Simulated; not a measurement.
# VCl2, PBE: a self-consistent calculation at fixed positions

Program: an electronic-structure code (development build), plane waves with its own PAW datasets. The cell is strained, with displaced atoms. It was generated, and needn't be a real material.

## Input

Lengths are in Å, energies in eV and positions fractional. Keys for the starting density, mixing and convergence are left out.

```yaml
crystal:
  lattice:
    - [1.803687, 3.109299, 0.01338]
    - [-1.790985, 3.101965, -0.00826]
    - [0.035045, 0.004788, 6.04463]
  atoms:
    - { symbol: V, position: [0.040298, 0.988683, 0.011075] }
    - { symbol: Cl, position: [0.366549, 0.360936, 0.233901] }
    - { symbol: Cl, position: [0.662937, 0.75687, 0.784763] }
kpoints:
  mp_grid: { grid: [6, 6, 3], shift: [0.5, 0.5, 0.0] }
magnetization:
  spin_polarized: false
scf:
  occupations: { method: fermi_dirac }
  lower_state_search: "off"
hamiltonian:
  pseudopotentials: { kind: paw }
  xc: pbe
basis:
  ecutwfc: 420
```

## Result

- Free energy: -5073.6808 eV per cell, -1691.2269 eV per atom (its zero depends on the PAW datasets)
- Energy extrapolated to zero smearing: -5073.5898 eV per cell
- Valence electrons: 27
- k-points at the start of the run: 54
- Spin: not polarised

Electrons near each atom are the smooth valence density's integral over a sphere (radii in Å: V 1.40, Cl 1.28). The spheres may overlap, only waves up to 11 Å⁻¹ are summed, and the values aren't ionic charges.

| Atom | Electrons |
|---|---|
| V 1 | 12.08 |
| Cl 2 | 6.27 |
| Cl 3 | 6.29 |

Long-wave Fourier components of the smooth valence density, as the integral over the cell of the density times exp(-iG·r), in electrons:

| h k l | d, Å | Re | Im |
|---|---|---|---|
| 0 0 1 | 6.044 | 13.2 | -0.89 |
| 1 0 0 | 3.117 | 3.90 | -1.75 |
| 1 1 0 | 3.106 | 4.67 | 0.34 |
| 0 1 0 | 3.106 | 6.33 | 1.49 |
| 0 0 2 | 3.022 | 1.68 | -0.39 |
| 1 0 1 | 2.783 | 2.01 | -1.70 |
| 0 1 -1 | 2.773 | 13.0 | -0.52 |
| 1 1 1 | 2.764 | 11.4 | -4.13 |
| 1 1 -1 | 2.760 | 2.69 | 1.35 |
| 1 0 -1 | 2.758 | 11.9 | -1.58 |
| 0 1 1 | 2.752 | 2.35 | 2.58 |
| 1 0 2 | 2.182 | 6.95 | -2.68 |
| 0 1 -2 | 2.176 | 8.38 | 0.77 |
| 1 1 2 | 2.168 | 8.38 | -3.56 |

This state isn't known to be the ground state.
